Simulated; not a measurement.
# Tl3AsS3, PBE: a self-consistent calculation at fixed positions

Program: an electronic-structure code (development build), plane waves with its own PAW datasets. The cell is strained, with displaced atoms. It was generated, and needn't be a real material.

## Input

Lengths are in Å, energies in eV and positions fractional. Keys for the starting density, mixing and convergence are left out.

```yaml
crystal:
  lattice:
    - [6.079331, 0.097892, -0.064253]
    - [-1.568265, 5.832594, 0.046457]
    - [-1.755125, -2.205345, 5.317534]
  atoms:
    - { symbol: Tl, position: [0.00234, 0.992409, 0.609152] }
    - { symbol: Tl, position: [0.59864, 0.978658, 0.997812] }
    - { symbol: Tl, position: [0.984171, 0.60616, 0.988267] }
    - { symbol: As, position: [0.449848, 0.451532, 0.445974] }
    - { symbol: S, position: [0.416279, 0.435264, 0.074067] }
    - { symbol: S, position: [0.082074, 0.441697, 0.43205] }
    - { symbol: S, position: [0.412391, 0.066364, 0.405316] }
kpoints:
  mp_grid: { grid: [4, 4, 4], shift: [0.0, 0.0, 0.5] }
magnetization:
  spin_polarized: false
scf:
  occupations: { method: fermi_dirac }
  lower_state_search: "off"
hamiltonian:
  pseudopotentials: { kind: paw }
  xc: pbe
basis:
  ecutwfc: 420
```

## Result

- Free energy: -41896.7306 eV per cell, -5985.2472 eV per atom (its zero depends on the PAW datasets)
- Energy extrapolated to zero smearing: -41896.7301 eV per cell
- Valence electrons: 72
- k-points at the start of the run: 32
- Spin: not polarised

Electrons near each atom are the smooth valence density's integral over a sphere (radii in Å: Tl 1.40, As 1.40, S 1.32). The spheres may overlap, only waves up to 11 Å⁻¹ are summed, and the values aren't ionic charges.

| Atom | Electrons |
|---|---|
| Tl 1 | 11.15 |
| Tl 2 | 11.15 |
| Tl 3 | 11.17 |
| As 4 | 14.39 |
| S 5 | 5.36 |
| S 6 | 5.32 |
| S 7 | 5.32 |

Long-wave Fourier components of the smooth valence density, as its integral over the cell times exp(-iG·r), in electrons:

| h k l | d, Å | Re | Im |
|---|---|---|---|
| 0 1 0 | 5.429 | -4.28 | -1.00 |
| 1 0 0 | 5.405 | -4.03 | -4.21 |
| 0 0 1 | 5.310 | -3.49 | -3.47 |
| 1 0 -1 | 4.888 | 6.11 | -0.66 |
| 0 1 -1 | 4.802 | 6.89 | 0.90 |
| 1 -1 0 | 4.778 | 7.09 | -0.28 |
| 1 1 -1 | 3.674 | -24.2 | 0.40 |
| 1 -1 -1 | 3.594 | -22.3 | -0.95 |
| 1 -1 1 | 3.512 | -21.2 | 1.88 |
| 1 1 0 | 3.288 | -1.27 | 16.4 |
| 0 1 1 | 3.237 | -0.39 | 17.6 |
| 1 0 1 | 3.202 | -0.94 | 19.2 |
| 2 0 -1 | 2.928 | -8.34 | -8.55 |
| 0 2 -1 | 2.897 | -8.63 | -8.01 |

This state isn't known to be the ground state.
